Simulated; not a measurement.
# CrZn, r2SCAN: a self-consistent calculation at fixed positions

Program: an electronic-structure code (development build), plane waves with its own PAW datasets. The cell is a known structure type with other elements put in, then strained and with its atoms displaced. It was generated, and needn't be a real material.

## Input

Lengths are in Å, energies in eV and positions fractional. Keys for the starting density, mixing and convergence are left out.

```yaml
crystal:
  lattice:
    - [2.922975, -0.003582, 0.048851]
    - [-0.003582, 2.857037, -0.031205]
    - [0.048851, -0.031205, 2.990838]
  atoms:
    - { symbol: Cr, position: [0.005429, 0.986223, 0.971771] }
    - { symbol: Zn, position: [0.542315, 0.524056, 0.490707] }
kpoints:
  mp_grid: { grid: [6, 6, 6], shift: [0.5, 0.0, 0.5] }
magnetization:
  spin_polarized: false
scf:
  occupations: { method: fermi_dirac, width: 0.0504 }
  lower_state_search: "off"
hamiltonian:
  pseudopotentials: { kind: paw }
  xc: r2scan
basis:
  ecutwfc: 500
```

## Result

- Free energy: -6706.9385 eV per cell, -3353.4693 eV per atom (its zero depends on the PAW datasets)
- Energy extrapolated to zero smearing: -6706.9263 eV per cell
- Valence electrons: 26
- k-points at the start of the run: 108
- Spin: not polarised

Electrons near each atom are the smooth valence density's integral over a sphere (radii in Å: Cr 1.40, Zn 1.40). The spheres may overlap, only waves up to 11 Å⁻¹ are summed, and the values aren't ionic charges.

| Atom | Electrons |
|---|---|
| Cr 1 | 13.56 |
| Zn 2 | 11.86 |

Long-wave Fourier components of the smooth valence density, as its integral over the cell times exp(-iG·r), in electrons:

| h k l | d, Å | Re | Im |
|---|---|---|---|
| 0 0 1 | 2.989 | 0.78 | 1.17 |
| 1 0 0 | 2.922 | 1.16 | 1.89 |
| 0 1 0 | 2.857 | 0.91 | 2.04 |
| 1 0 1 | 2.125 | 13.4 | -0.38 |
| 0 1 -1 | 2.087 | 13.3 | -1.99 |
| 1 0 -1 | 2.056 | 12.7 | -3.48 |
| 1 -1 0 | 2.045 | 13.1 | -1.55 |
| 0 1 1 | 2.043 | 12.9 | 1.14 |
| 1 1 0 | 2.041 | 12.6 | -2.27 |
| 1 -1 1 | 1.718 | -0.06 | 0.62 |
| 1 1 1 | 1.692 | 0.11 | 3.12 |
| 1 1 -1 | 1.679 | 0.45 | 1.81 |
| 1 -1 -1 | 1.658 | -0.29 | -0.61 |
| 0 0 2 | 1.494 | 9.02 | 2.13 |

This state isn't known to be the ground state.
